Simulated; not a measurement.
# N, r2SCAN50: a self-consistent calculation at fixed positions

Program: an electronic-structure code (development build), plane waves with its own PAW datasets. The system is an isolated atom, molecule or cluster in a periodic box.

## Input

Lengths are in Å, energies in eV and positions fractional. Keys for the starting density, mixing and convergence are left out.

```yaml
crystal:
  lattice:
    - [7.956945, 0.0, 0.0]
    - [0.0, 7.845719, 0.0]
    - [0.0, 0.0, 7.322969]
  atoms:
    - { symbol: "N", position: [0.5, 0.5, 0.5], spin: 3.0 }
kpoints:
  mp_grid: { grid: [1, 1, 1], shift: [0, 0, 0] }
magnetization:
  spin_polarized: true
scf:
  occupations: { method: cold, width: 0.0615 }
hamiltonian:
  pseudopotentials: { kind: paw }
  xc: r2scan50
basis:
  ecutwfc: 500
```

## Result

- Free energy: -380.0115 eV per cell, -380.0115 eV per atom (its zero depends on the PAW datasets)
- Valence electrons: 5
- k-points at the start of the run: 1
- Spin: collinear
- Total spin moment of the cell: about 3.0 μB

Electrons near each atom are the smooth valence density's integral over a sphere (radii in Å: N 1.02). The spheres may overlap, only waves up to 11 Å⁻¹ are summed, and the values aren't ionic charges. The spin moments are the program's own, from other spheres that don't overlap.

| Atom | Electrons | Spin moment, μB |
|---|---|---|
| N 1 | 4.07 | 3.00 |

Long-wave Fourier components of the smooth valence density, as its integral over the cell times exp(-iG·r), in electrons:

| h k l | d, Å | Re | Im |
|---|---|---|---|
| 1 0 0 | 7.957 | -4.67 | 0.00 |
| 0 1 0 | 7.846 | -4.66 | 0.00 |
| 0 0 1 | 7.323 | -4.61 | 0.00 |
| 1 1 0 | 5.587 | 4.35 | 0.00 |
| 1 -1 0 | 5.587 | 4.35 | 0.00 |
| 1 0 1 | 5.388 | 4.31 | 0.00 |
| 1 0 -1 | 5.388 | 4.31 | 0.00 |
| 0 1 1 | 5.353 | 4.30 | 0.00 |
| 0 1 -1 | 5.353 | 4.30 | 0.00 |
| 1 1 1 | 4.442 | -4.03 | 0.00 |
| 1 1 -1 | 4.442 | -4.03 | 0.00 |
| 1 -1 1 | 4.442 | -4.03 | 0.00 |
| 1 -1 -1 | 4.442 | -4.03 | 0.00 |
| 2 0 0 | 3.978 | 3.83 | 0.00 |

This state isn't known to be the ground state.
